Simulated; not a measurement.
# Zn4Li4Ru4, a composed functional: a self-consistent calculation at fixed positions

Program: an electronic-structure code (development build), plane waves with its own PAW datasets. The cell is a known structure type with other elements put in, at an estimated volume. It was generated, and needn't be a real material.

## Input

Lengths are in Å, energies in eV and positions fractional. Keys for the starting density, mixing and convergence are left out.

```yaml
crystal:
  lattice:
    - [7.415526, 0.0, 0.0]
    - [0.0, 3.632775, 0.0]
    - [0.0, 0.0, 5.194204]
  atoms:
    - { symbol: Zn, position: [0.1442, 0.25, 0.0203] }
    - { symbol: Zn, position: [0.3558, 0.75, 0.5203] }
    - { symbol: Zn, position: [0.6442, 0.25, 0.4797] }
    - { symbol: Zn, position: [0.8558, 0.75, 0.9797] }
    - { symbol: Li, position: [0.0948, 0.25, 0.5281] }
    - { symbol: Li, position: [0.4052, 0.75, 0.0281] }
    - { symbol: Li, position: [0.5948, 0.25, 0.9719] }
    - { symbol: Li, position: [0.9052, 0.75, 0.4719] }
    - { symbol: Ru, position: [0.3792, 0.25, 0.269] }
    - { symbol: Ru, position: [0.1208, 0.75, 0.769] }
    - { symbol: Ru, position: [0.8792, 0.25, 0.231] }
    - { symbol: Ru, position: [0.6208, 0.75, 0.731] }
kpoints:
  mp_grid: { grid: [3, 5, 4], shift: [0.5, 0.0, 0.5] }
magnetization:
  spin_polarized: false
scf:
  occupations: { method: fermi_dirac, width: 0.0213 }
  lower_state_search: "off"
hamiltonian:
  pseudopotentials: { kind: paw }
  xc: { exchange: rpw86, correlation: pbe }
basis:
  ecutwfc: 420
```

## Result

- Free energy: -37886.5748 eV per cell, -3157.2146 eV per atom (its zero depends on the PAW datasets)
- Energy extrapolated to zero smearing: -37886.5668 eV per cell
- Valence electrons: 124
- k-points at the start of the run: 12
- Spin: not polarised

Electrons near each atom are the smooth valence density's integral over a sphere (radii in Å: Zn 1.40, Li 1.40, Ru 1.40). The spheres may overlap, only waves up to 11 Å⁻¹ are summed, and the values aren't ionic charges.

| Atom | Electrons |
|---|---|
| Zn 1 | 12.50 |
| Zn 2 | 12.50 |
| Zn 3 | 12.50 |
| Zn 4 | 12.50 |
| Li 5 | 4.11 |
| Li 6 | 4.11 |
| Li 7 | 4.11 |
| Li 8 | 4.11 |
| Ru 9 | 15.82 |
| Ru 10 | 15.82 |
| Ru 11 | 15.82 |
| Ru 12 | 15.82 |

Long-wave Fourier components of the smooth valence density, as its integral over the cell times exp(-iG·r), in electrons:

| h k l | d, Å | Re | Im |
|---|---|---|---|
| 1 0 1 | 4.254 | 20.9 | 0.00 |
| 1 0 -1 | 4.254 | 20.9 | 0.00 |
| 2 0 0 | 3.708 | -3.38 | 0.00 |
| 2 0 1 | 3.018 | 35.9 | 0.00 |
| 2 0 -1 | 3.018 | -35.9 | 0.00 |
| 0 1 1 | 2.977 | -41.3 | 0.00 |
| 0 1 -1 | 2.977 | 41.3 | 0.00 |
| 1 1 1 | 2.763 | -18.1 | 0.00 |
| 1 1 -1 | 2.763 | -18.1 | 0.00 |
| 1 -1 1 | 2.763 | 18.1 | 0.00 |
| 1 -1 -1 | 2.763 | 18.1 | 0.00 |
| 0 0 2 | 2.597 | 3.59 | 0.00 |
| 2 1 0 | 2.595 | -2.75 | 0.00 |
| 2 -1 0 | 2.595 | 2.75 | 0.00 |

This state isn't known to be the ground state.
